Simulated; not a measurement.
# K2Br7Rb3, r2SCAN: a self-consistent calculation at fixed positions

Program: an electronic-structure code (development build), plane waves with its own PAW datasets. The cell is a known structure type with other elements put in, then strained and with its atoms displaced. It was generated, and needn't be a real material.

## Input

Lengths are in Å, energies in eV and positions fractional. Keys for the starting density, mixing and convergence are left out.

```yaml
crystal:
  lattice:
    - [0.042306, 5.697388, 0.098308]
    - [5.399503, 0.042306, 0.156698]
    - [2.318368, 2.617306, -13.263991]
  atoms:
    - { symbol: K, position: [0.404164, 0.41139, 0.197864] }
    - { symbol: K, position: [0.599927, 0.594941, 0.800802] }
    - { symbol: Br, position: [0.604588, 0.091023, 0.803006] }
    - { symbol: Br, position: [0.107893, 0.60161, 0.816133] }
    - { symbol: Br, position: [0.421132, 0.919196, 0.21155] }
    - { symbol: Br, position: [0.889942, 0.369681, 0.207651] }
    - { symbol: Br, position: [0.287794, 0.3027, 0.413489] }
    - { symbol: Br, position: [0.704018, 0.678846, 0.593573] }
    - { symbol: Br, position: [0.498787, 0.499939, 0.996902] }
    - { symbol: Rb, position: [0.022566, 0.994003, 0.006194] }
    - { symbol: Rb, position: [0.208099, 0.170707, 0.641796] }
    - { symbol: Rb, position: [0.834668, 0.827529, 0.356016] }
kpoints:
  mp_grid: { grid: [3, 4, 2], shift: [0.0, 0.5, 0.0] }
magnetization:
  spin_polarized: false
scf:
  occupations: { method: fermi_dirac }
  lower_state_search: "off"
hamiltonian:
  pseudopotentials: { kind: paw }
  xc: r2scan
basis:
  ecutwfc: 500
```

## Result

- Free energy: -32483.7667 eV per cell, -2706.9806 eV per atom (its zero depends on the PAW datasets)
- Energy extrapolated to zero smearing: -32483.5428 eV per cell
- Valence electrons: 94
- k-points at the start of the run: 12
- Spin: not polarised

Electrons near each atom are the smooth valence density's integral over a sphere (radii in Å: K 1.40, Br 1.40, Rb 1.40). The spheres may overlap, only waves up to 11 Å⁻¹ are summed, and the values aren't ionic charges.

| Atom | Electrons |
|---|---|
| K 1 | 8.11 |
| K 2 | 8.14 |
| Br 3 | 6.09 |
| Br 4 | 6.08 |
| Br 5 | 6.11 |
| Br 6 | 6.10 |
| Br 7 | 6.03 |
| Br 8 | 6.04 |
| Br 9 | 6.09 |
| Rb 10 | 7.43 |
| Rb 11 | 7.46 |
| Rb 12 | 7.47 |

Long-wave Fourier components of the smooth valence density, as its integral over the cell times exp(-iG·r), in electrons:

| h k l | d, Å | Re | Im |
|---|---|---|---|
| 0 0 1 | 13.368 | 7.02 | -0.51 |
| 0 0 2 | 6.684 | -16.4 | 1.59 |
| 1 0 0 | 5.610 | -9.04 | -0.81 |
| 1 0 1 | 5.529 | -6.28 | -1.71 |
| 0 1 0 | 5.347 | -7.37 | -0.74 |
| 0 1 1 | 5.226 | -8.12 | -0.70 |
| 1 0 -1 | 4.877 | 0.06 | 1.04 |
| 0 1 -1 | 4.738 | 1.74 | 1.74 |
| 1 0 2 | 4.723 | 2.65 | -0.66 |
| 0 1 2 | 4.498 | -2.11 | -0.18 |
| 0 0 3 | 4.456 | -3.35 | 2.40 |
| 1 0 -2 | 3.969 | 14.2 | -3.68 |
| 1 1 1 | 3.942 | 24.8 | -0.70 |
| 0 1 -2 | 3.913 | 13.1 | 1.01 |

This state isn't known to be the ground state.
